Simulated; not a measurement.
# F6MnRb2Na, r2SCAN: a self-consistent calculation at fixed positions

Program: an electronic-structure code (development build), plane waves with its own PAW datasets. The cell is a slab in vacuum. It was generated, and needn't be a real material.

## Input

Lengths are in Å, energies in eV and positions fractional. Keys for the starting density, mixing and convergence are left out.

```yaml
crystal:
  lattice:
    - [5.77296, 0.0, 0.0]
    - [-2.716236, -5.49616, 0.0]
    - [0.0, 0.0, 12.68412]
  atoms:
    - { symbol: F, position: [0.812863, 0.727229, 0.047649] }
    - { symbol: F, position: [0.432862, 0.00396, 0.253313] }
    - { symbol: Mn, position: [0.266177, 0.69089, 0.338992] }
    - { symbol: Rb, position: [0.9502, 0.038277, 0.246748] }
    - { symbol: Rb, position: [0.293903, 0.702868, 0.054712] }
    - { symbol: F, position: [0.810697, 0.180294, 0.043247] }
    - { symbol: F, position: [0.250896, 0.178668, 0.040102] }
    - { symbol: F, position: [0.427669, 0.55071, 0.259697] }
    - { symbol: F, position: [0.973234, 0.549393, 0.254671] }
    - { symbol: Na, position: [0.611174, 0.364747, 0.149863] }
kpoints:
  mp_grid: { grid: [4, 4, 1], shift: [0.5, 0.0, 0.0] }
magnetization:
  spin_polarized: false
scf:
  occupations: { method: fermi_dirac }
  lower_state_search: "off"
hamiltonian:
  pseudopotentials: { kind: paw }
  xc: r2scan
basis:
  ecutwfc: 500
```

## Result

- Free energy: -16807.7576 eV per cell, -1680.7758 eV per atom (its zero depends on the PAW datasets)
- Energy extrapolated to zero smearing: -16807.5233 eV per cell
- Valence electrons: 84
- k-points at the start of the run: 8
- Spin: not polarised

Electrons near each atom are the smooth valence density's integral over a sphere (radii in Å: F 0.96, Mn 1.40, Rb 1.40, Na 1.40). The spheres may overlap, only waves up to 11 Å⁻¹ are summed, and the values aren't ionic charges.

| Atom | Electrons |
|---|---|
| F 1 | 6.59 |
| F 2 | 6.68 |
| Mn 3 | 14.66 |
| Rb 4 | 7.45 |
| Rb 5 | 7.45 |
| F 6 | 6.55 |
| F 7 | 6.56 |
| F 8 | 6.73 |
| F 9 | 6.72 |
| Na 10 | 8.33 |

Long-wave Fourier components of the smooth valence density, as the integral over the cell of the density times exp(-iG·r), in electrons:

| h k l | d, Å | Re | Im |
|---|---|---|---|
| 0 0 1 | 12.684 | 25.4 | -57.1 |
| 0 0 2 | 6.342 | -12.8 | -9.81 |
| 0 1 0 | 5.496 | -6.51 | 9.42 |
| 1 0 0 | 5.175 | -3.30 | -10.7 |
| 1 -1 0 | 5.045 | -11.0 | 2.11 |
| 0 1 1 | 5.043 | 11.4 | -2.19 |
| 0 1 -1 | 5.043 | -5.80 | -16.4 |
| 1 0 1 | 4.792 | -8.54 | 13.8 |
| 1 0 -1 | 4.792 | 10.1 | 4.90 |
| 1 -1 1 | 4.688 | 9.25 | 5.05 |
| 1 -1 -1 | 4.688 | 6.61 | -16.6 |
| 0 0 3 | 4.228 | 22.6 | 2.25 |
| 0 1 2 | 4.154 | -8.25 | -7.35 |
| 0 1 -2 | 4.154 | 20.2 | -4.56 |

This state isn't known to be the ground state. Spin polarisation was switched off, and a magnetic state may lie much lower.
